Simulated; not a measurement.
# Sn8O15C, PBE: a self-consistent calculation at fixed positions

Program: an electronic-structure code (development build), plane waves with its own PAW datasets. The cell is a crystal's, with a point defect. It was generated, and needn't be a real material.

## Input

Lengths are in Å, energies in eV and positions fractional. Keys for the starting density, mixing and convergence are left out.

```yaml
crystal:
  lattice:
    - [4.71759097, 4.71759097, 0.0]
    - [-4.71759097, 4.71759097, 0.0]
    - [0.0, 0.0, 6.22722007]
  atoms:
    - { symbol: Sn, position: [0.0, 0.997162318, 0.996380507] }
    - { symbol: Sn, position: [0.0, 0.997162318, 0.503619493] }
    - { symbol: Sn, position: [0.5, 0.5, 0.0] }
    - { symbol: Sn, position: [0.5, 0.5, 0.5] }
    - { symbol: Sn, position: [0.5, 0.0, 0.25] }
    - { symbol: Sn, position: [0.5, 0.0, 0.75] }
    - { symbol: Sn, position: [0.0, 0.5, 0.25] }
    - { symbol: Sn, position: [0.0, 0.504412006, 0.75] }
    - { symbol: O, position: [0.304, 0.0, 0.0] }
    - { symbol: O, position: [0.304, 0.0, 0.5] }
    - { symbol: O, position: [0.804, 0.5, 0.0] }
    - { symbol: O, position: [0.804, 0.5, 0.5] }
    - { symbol: O, position: [0.696, 0.0, 0.0] }
    - { symbol: O, position: [0.696, 0.0, 0.5] }
    - { symbol: O, position: [0.196, 0.5, 0.0] }
    - { symbol: O, position: [0.196, 0.5, 0.5] }
    - { symbol: O, position: [0.5, 0.696, 0.25] }
    - { symbol: O, position: [0.5, 0.696, 0.75] }
    - { symbol: O, position: [0.0, 0.196, 0.25] }
    - { symbol: O, position: [0.0, 0.196, 0.75] }
    - { symbol: O, position: [0.5, 0.304, 0.25] }
    - { symbol: O, position: [0.5, 0.304, 0.75] }
    - { symbol: O, position: [0.0, 0.804, 0.25] }
    - { symbol: C, position: [0.0, 0.804, 0.75], spin: 1.0 }
kpoints:
  mp_grid: { grid: [3, 3, 3], shift: [0.5, 0.5, 0.0] }
magnetization:
  spin_polarized: true
scf:
  occupations: { method: fermi_dirac }
hamiltonian:
  pseudopotentials: { kind: paw }
  xc: pbe
basis:
  ecutwfc: 420
total_charge: -1
```

## Result

- Free energy: -56936.9411 eV per cell, -2372.3725 eV per atom (its zero depends on the PAW datasets)
- Energy extrapolated to zero smearing: -56936.9405 eV per cell
- Valence electrons: 207
- k-points at the start of the run: 8
- Spin: collinear

Electrons near each atom are the smooth valence density's integral over a sphere (radii in Å: Sn 1.40, O 0.95, C 1.06). The spheres may overlap, only waves up to 11 Å⁻¹ are summed, and the values aren't ionic charges. The spin moments are the program's own, from other spheres that don't overlap.

| Atom | Electrons | Spin moment, μB |
|---|---|---|
| Sn 1 | 13.07 | 0.00 |
| Sn 2 | 13.07 | 0.00 |
| Sn 3 | 12.94 | 0.00 |
| Sn 4 | 12.94 | 0.00 |
| Sn 5 | 12.95 | 0.00 |
| Sn 6 | 12.94 | 0.00 |
| Sn 7 | 12.93 | 0.00 |
| Sn 8 | 13.08 | 0.00 |
| O 9 | 5.83 | 0.01 |
| O 10 | 5.83 | 0.01 |
| O 11 | 5.84 | 0.01 |
| O 12 | 5.84 | 0.01 |
| O 13 | 5.83 | 0.01 |
| O 14 | 5.83 | 0.01 |
| O 15 | 5.84 | 0.01 |
| O 16 | 5.84 | 0.01 |
| O 17 | 5.83 | 0.00 |
| O 18 | 5.83 | 0.01 |
| O 19 | 5.81 | 0.00 |
| O 20 | 5.83 | 0.01 |
| O 21 | 5.83 | 0.00 |
| O 22 | 5.83 | 0.00 |
| O 23 | 5.84 | 0.00 |
| C 24 | 4.05 | 0.50 |

Long-wave Fourier components of the smooth valence density, as its integral over the cell times exp(-iG·r), in electrons:

| h k l | d, Å | Re | Im |
|---|---|---|---|
| 0 1 0 | 6.672 | -0.63 | -1.08 |
| 1 0 0 | 6.672 | -1.80 | 0.00 |
| 0 0 1 | 6.227 | 0.00 | -1.42 |
| 1 1 0 | 4.718 | -0.64 | -1.12 |
| 1 -1 0 | 4.718 | -0.64 | 1.12 |
| 0 1 1 | 4.552 | 1.61 | -0.19 |
| 0 1 -1 | 4.552 | -1.61 | 0.19 |
| 1 0 1 | 4.552 | 0.00 | -1.43 |
| 1 0 -1 | 4.552 | 0.00 | 1.43 |
| 1 1 1 | 3.760 | 1.63 | -0.24 |
| 1 1 -1 | 3.760 | -1.63 | 0.24 |
| 1 -1 1 | 3.760 | -1.63 | -0.24 |
| 1 -1 -1 | 3.760 | 1.63 | 0.24 |
| 0 2 0 | 3.336 | 79.6 | -1.11 |

This state isn't known to be the ground state.
